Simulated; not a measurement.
# DyRu3B2, PBE: a self-consistent calculation at fixed positions

Program: an electronic-structure code (development build), plane waves with its own PAW datasets. The cell is disordered. It was generated, and needn't be a real material.

## Input

Lengths are in Å, energies in eV and positions fractional. Keys for the starting density, mixing and convergence are left out.

```yaml
crystal:
  lattice:
    - [4.59477, -0.410163, -0.714096]
    - [0.177058, 4.529907, 1.062018]
    - [0.26646, 0.384185, 4.32362]
  atoms:
    - { symbol: Dy, position: [0.908074, 0.416189, 0.037856] }
    - { symbol: Ru, position: [0.426926, 0.787532, 0.989733] }
    - { symbol: Ru, position: [0.854018, 0.807356, 0.403176] }
    - { symbol: Ru, position: [0.321699, 0.49222, 0.578174] }
    - { symbol: B, position: [0.688818, 0.229647, 0.565299] }
    - { symbol: B, position: [0.997007, 0.973221, 0.869105] }
kpoints:
  mp_grid: { grid: [4, 4, 5], shift: [0.0, 0.5, 0.0] }
magnetization:
  spin_polarized: false
scf:
  occupations: { method: fermi_dirac }
  lower_state_search: "off"
hamiltonian:
  pseudopotentials: { kind: paw }
  xc: pbe
basis:
  ecutwfc: 420
```

## Result

- Free energy: -28546.6573 eV per cell, -4757.7762 eV per atom (its zero depends on the PAW datasets)
- Energy extrapolated to zero smearing: -28546.2867 eV per cell
- Valence electrons: 74
- k-points at the start of the run: 40
- Spin: not polarised

Electrons near each atom are the smooth valence density's integral over a sphere (radii in Å: Dy 1.40, Ru 1.40, B 1.15). The spheres may overlap, only waves up to 11 Å⁻¹ are summed, and the values aren't ionic charges.

| Atom | Electrons |
|---|---|
| Dy 1 | 18.33 |
| Ru 2 | 15.15 |
| Ru 3 | 15.24 |
| Ru 4 | 15.16 |
| B 5 | 2.62 |
| B 6 | 2.75 |

Long-wave Fourier components of the smooth valence density, as its integral over the cell times exp(-iG·r), in electrons:

| h k l | d, Å | Re | Im |
|---|---|---|---|
| 1 0 0 | 4.638 | 5.57 | 3.78 |
| 0 1 0 | 4.412 | -16.5 | 13.6 |
| 0 0 1 | 4.115 | 5.91 | -1.84 |
| 0 1 1 | 3.619 | 2.45 | -5.61 |
| 1 -1 0 | 3.288 | -5.17 | 12.7 |
| 1 0 -1 | 3.204 | -8.31 | 10.7 |
| 1 1 0 | 3.113 | -2.32 | -2.68 |
| 1 -1 -1 | 3.024 | -22.2 | 1.85 |
| 1 0 1 | 2.966 | 11.8 | -4.81 |
| 1 1 1 | 2.709 | -4.30 | -25.2 |
| 0 1 -1 | 2.631 | -5.16 | 0.05 |
| 2 0 0 | 2.319 | 2.36 | 27.2 |
| 1 1 -1 | 2.305 | -0.71 | -32.1 |
| 1 -1 1 | 2.272 | -25.8 | 1.28 |

This state isn't known to be the ground state.
